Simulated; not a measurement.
# S8Yb4Hg2, a composed functional: a self-consistent calculation at fixed positions

Program: an electronic-structure code (development build), plane waves with its own PAW datasets. The cell is a known structure type with other elements put in, then strained and with its atoms displaced. It was generated, and needn't be a real material.

## Input

Lengths are in Å, energies in eV and positions fractional. Keys for the starting density, mixing and convergence are left out.

```yaml
crystal:
  lattice:
    - [0.039315, 5.701781, 5.52502]
    - [5.773248, 0.013583, 5.550752]
    - [5.73276, 5.687024, 0.054072]
  atoms:
    - { symbol: S, position: [0.378843, 0.39697, 0.373125] }
    - { symbol: S, position: [0.379262, 0.878948, 0.841374] }
    - { symbol: S, position: [0.40423, 0.353916, 0.85992] }
    - { symbol: S, position: [0.887496, 0.402604, 0.914561] }
    - { symbol: S, position: [0.851516, 0.390899, 0.385819] }
    - { symbol: S, position: [0.905745, 0.860336, 0.870419] }
    - { symbol: S, position: [0.369225, 0.89361, 0.394311] }
    - { symbol: S, position: [0.857915, 0.845453, 0.430379] }
    - { symbol: Yb, position: [0.629677, 0.610083, 0.632841] }
    - { symbol: Yb, position: [0.142317, 0.60033, 0.609864] }
    - { symbol: Yb, position: [0.621801, 0.658429, 0.092866] }
    - { symbol: Yb, position: [0.634472, 0.153445, 0.601499] }
    - { symbol: Hg, position: [0.010809, 0.989578, 0.009263] }
    - { symbol: Hg, position: [0.225469, 0.264058, 0.263266] }
kpoints:
  mp_grid: { grid: [3, 3, 3], shift: [0.5, 0.0, 0.5] }
magnetization:
  spin_polarized: false
scf:
  occupations: { method: fermi_dirac }
  lower_state_search: standard
hamiltonian:
  pseudopotentials: { kind: paw }
  xc: { exchange: r2scan, correlation: pbesol }
total_charge: -2
basis:
  ecutwfc: 500
```

## Result

- Free energy: -90227.4366 eV per cell, -6444.8169 eV per atom (its zero depends on the PAW datasets)
- Energy extrapolated to zero smearing: -90227.0790 eV per cell
- Valence electrons: 186
- k-points at the start of the run: 14
- Spin: not polarised

Electrons near each atom are the smooth valence density's integral over a sphere (radii in Å: S 1.32, Yb 1.40, Hg 1.40). The spheres may overlap, only waves up to 11 Å⁻¹ are summed, and the values aren't ionic charges.

| Atom | Electrons |
|---|---|
| S 1 | 5.53 |
| S 2 | 5.49 |
| S 3 | 5.48 |
| S 4 | 5.49 |
| S 5 | 5.57 |
| S 6 | 5.44 |
| S 7 | 5.43 |
| S 8 | 5.50 |
| Yb 9 | 22.06 |
| Yb 10 | 22.09 |
| Yb 11 | 22.03 |
| Yb 12 | 22.07 |
| Hg 13 | 18.60 |
| Hg 14 | 18.64 |

Long-wave Fourier components of the smooth valence density, as its integral over the cell times exp(-iG·r), in electrons:

| h k l | d, Å | Re | Im |
|---|---|---|---|
| 1 1 1 | 6.556 | -13.0 | -14.9 |
| 0 1 0 | 6.534 | -18.8 | 11.9 |
| 1 0 0 | 6.495 | -11.5 | 11.8 |
| 0 0 1 | 6.471 | -16.3 | 14.2 |
| 0 1 1 | 5.733 | 4.28 | 4.21 |
| 1 0 1 | 5.688 | -1.64 | -3.78 |
| 1 1 0 | 5.510 | -0.11 | -1.42 |
| 1 -1 0 | 4.038 | 29.5 | 2.10 |
| 1 1 2 | 4.037 | 28.6 | -2.34 |
| 1 2 1 | 4.001 | 30.6 | 9.36 |
| 2 1 1 | 3.968 | 28.8 | -4.86 |
| 0 1 -1 | 3.948 | 32.3 | 15.3 |
| 1 0 -1 | 3.945 | 30.2 | 6.83 |
| 1 2 2 | 3.457 | 29.5 | -42.7 |

This state isn't known to be the ground state.
